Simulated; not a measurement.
# O4Zr2, PBE: a self-consistent calculation at fixed positions

Program: an electronic-structure code (development build), plane waves with its own PAW datasets. The cell is strained, with displaced atoms. It was generated, and needn't be a real material.

## Input

Lengths are in Å, energies in eV and positions fractional. Keys for the starting density, mixing and convergence are left out.

```yaml
crystal:
  lattice:
    - [3.69383377, 0.02001639, -0.02574867]
    - [0.02001639, 3.69479822, 0.01334204]
    - [-0.03714887, 0.01924921, 5.24927183]
  atoms:
    - { symbol: O, position: [0.00599461, 0.50812058, 0.04631288] }
    - { symbol: O, position: [0.00785882, 0.4993064, 0.55034554] }
    - { symbol: O, position: [0.50631474, 0.00307907, 0.45567364] }
    - { symbol: O, position: [0.50059593, 0.00131427, 0.94935198] }
    - { symbol: Zr, position: [0.99889596, 0.00172084, 0.99681531] }
    - { symbol: Zr, position: [0.49268743, 0.50310586, 0.50440966] }
kpoints:
  mp_grid: { grid: [5, 5, 4], shift: [0.0, 0.5, 0.0] }
magnetization:
  spin_polarized: false
scf:
  occupations: { method: fermi_dirac }
  lower_state_search: "off"
hamiltonian:
  pseudopotentials: { kind: paw }
  xc: pbe
basis:
  ecutwfc: 420
```

## Result

- Free energy: -10640.8330 eV per cell, -1773.4722 eV per atom (its zero depends on the PAW datasets)
- Energy extrapolated to zero smearing: -10640.8330 eV per cell
- Valence electrons: 48
- k-points at the start of the run: 51
- Spin: not polarised

Electrons near each atom are the smooth valence density's integral over a sphere (radii in Å: O 0.95, Zr 1.40). The spheres may overlap, only waves up to 11 Å⁻¹ are summed, and the values aren't ionic charges.

| Atom | Electrons |
|---|---|
| O 1 | 5.93 |
| O 2 | 5.94 |
| O 3 | 5.93 |
| O 4 | 5.93 |
| Zr 5 | 11.42 |
| Zr 6 | 11.44 |

Long-wave Fourier components of the smooth valence density, as its integral over the cell times exp(-iG·r), in electrons:

| h k l | d, Å | Re | Im |
|---|---|---|---|
| 0 0 1 | 5.249 | -0.02 | 0.78 |
| 0 1 0 | 3.695 | 0.01 | 0.16 |
| 1 0 0 | 3.693 | 0.00 | -0.51 |
| 1 0 -1 | 3.041 | 12.0 | 0.33 |
| 0 1 1 | 3.032 | 11.9 | 0.13 |
| 0 1 -1 | 3.011 | 11.7 | 0.10 |
| 1 0 1 | 3.001 | 12.0 | 0.10 |
| 1 1 0 | 2.626 | -6.67 | 0.97 |
| 0 0 2 | 2.624 | 24.2 | -0.15 |
| 1 -1 0 | 2.598 | -6.68 | 0.65 |
| 1 1 -1 | 2.353 | -0.06 | -0.12 |
| 1 1 1 | 2.344 | 0.10 | -0.17 |
| 1 -1 -1 | 2.342 | 0.08 | -0.51 |
| 1 -1 1 | 2.314 | -0.05 | -0.55 |

This state isn't known to be the ground state.
